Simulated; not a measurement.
# Ni4B4Ba2, LDA: a self-consistent calculation at fixed positions

Program: an electronic-structure code (development build), plane waves with its own PAW datasets. The cell is a known structure type with other elements put in, at an estimated volume. It was generated, and needn't be a real material.

## Input

Lengths are in Å, energies in eV and positions fractional. Keys for the starting density, mixing and convergence are left out.

```yaml
crystal:
  lattice:
    - [2.985785, 2.45753, 0.0]
    - [2.985785, -2.45753, 0.0]
    - [0.0, 0.0, -10.408905]
  atoms:
    - { symbol: Ni, position: [0.2038, 0.2038, 0.0] }
    - { symbol: Ni, position: [0.7962, 0.7962, 0.5] }
    - { symbol: Ni, position: [0.7962, 0.7962, 0.0] }
    - { symbol: Ni, position: [0.2038, 0.2038, 0.5] }
    - { symbol: B, position: [0.3117, 0.6883, 0.432] }
    - { symbol: B, position: [0.6883, 0.3117, 0.932] }
    - { symbol: B, position: [0.6883, 0.3117, 0.568] }
    - { symbol: B, position: [0.3117, 0.6883, 0.068] }
    - { symbol: Ba, position: [0.2027, 0.7973, 0.75] }
    - { symbol: Ba, position: [0.7973, 0.2027, 0.25] }
kpoints:
  mp_grid: { grid: [5, 5, 2], shift: [0.0, 0.0, 0.5] }
magnetization:
  spin_polarized: false
scf:
  occupations: { method: gaussian, width: 0.0451 }
  lower_state_search: "off"
hamiltonian:
  pseudopotentials: { kind: paw }
  xc: lda
basis:
  ecutwfc: 420
```

## Result

- Free energy: -35252.3002 eV per cell, -3525.2300 eV per atom (its zero depends on the PAW datasets)
- Energy extrapolated to zero smearing: -35252.2959 eV per cell
- Valence electrons: 104
- k-points at the start of the run: 9
- Spin: not polarised

Electrons near each atom are the smooth valence density's integral over a sphere (radii in Å: Ni 1.38, B 1.15, Ba 1.40). The spheres may overlap, only waves up to 11 Å⁻¹ are summed, and the values aren't ionic charges.

| Atom | Electrons |
|---|---|
| Ni 1 | 18.15 |
| Ni 2 | 18.15 |
| Ni 3 | 18.15 |
| Ni 4 | 18.15 |
| B 5 | 2.68 |
| B 6 | 2.68 |
| B 7 | 2.68 |
| B 8 | 2.68 |
| Ba 9 | 7.45 |
| Ba 10 | 7.45 |

Long-wave Fourier components of the smooth valence density, as its integral over the cell times exp(-iG·r), in electrons:

| h k l | d, Å | Re | Im |
|---|---|---|---|
| 0 0 2 | 5.205 | 57.8 | 0.00 |
| 0 1 0 | 3.795 | 17.3 | 0.00 |
| 1 0 0 | 3.795 | 17.3 | 0.00 |
| 0 1 1 | 3.565 | -6.06 | 0.00 |
| 0 1 -1 | 3.565 | 6.06 | 0.00 |
| 1 0 1 | 3.565 | 6.06 | 0.00 |
| 1 0 -1 | 3.565 | -6.06 | 0.00 |
| 0 1 2 | 3.066 | 12.3 | 0.00 |
| 0 1 -2 | 3.066 | 12.3 | 0.00 |
| 1 0 2 | 3.066 | 12.3 | 0.00 |
| 1 0 -2 | 3.066 | 12.3 | 0.00 |
| 1 1 0 | 2.986 | -33.2 | 0.00 |
| 0 0 4 | 2.602 | 54.5 | 0.00 |
| 1 1 2 | 2.590 | -44.4 | 0.00 |

This state isn't known to be the ground state.
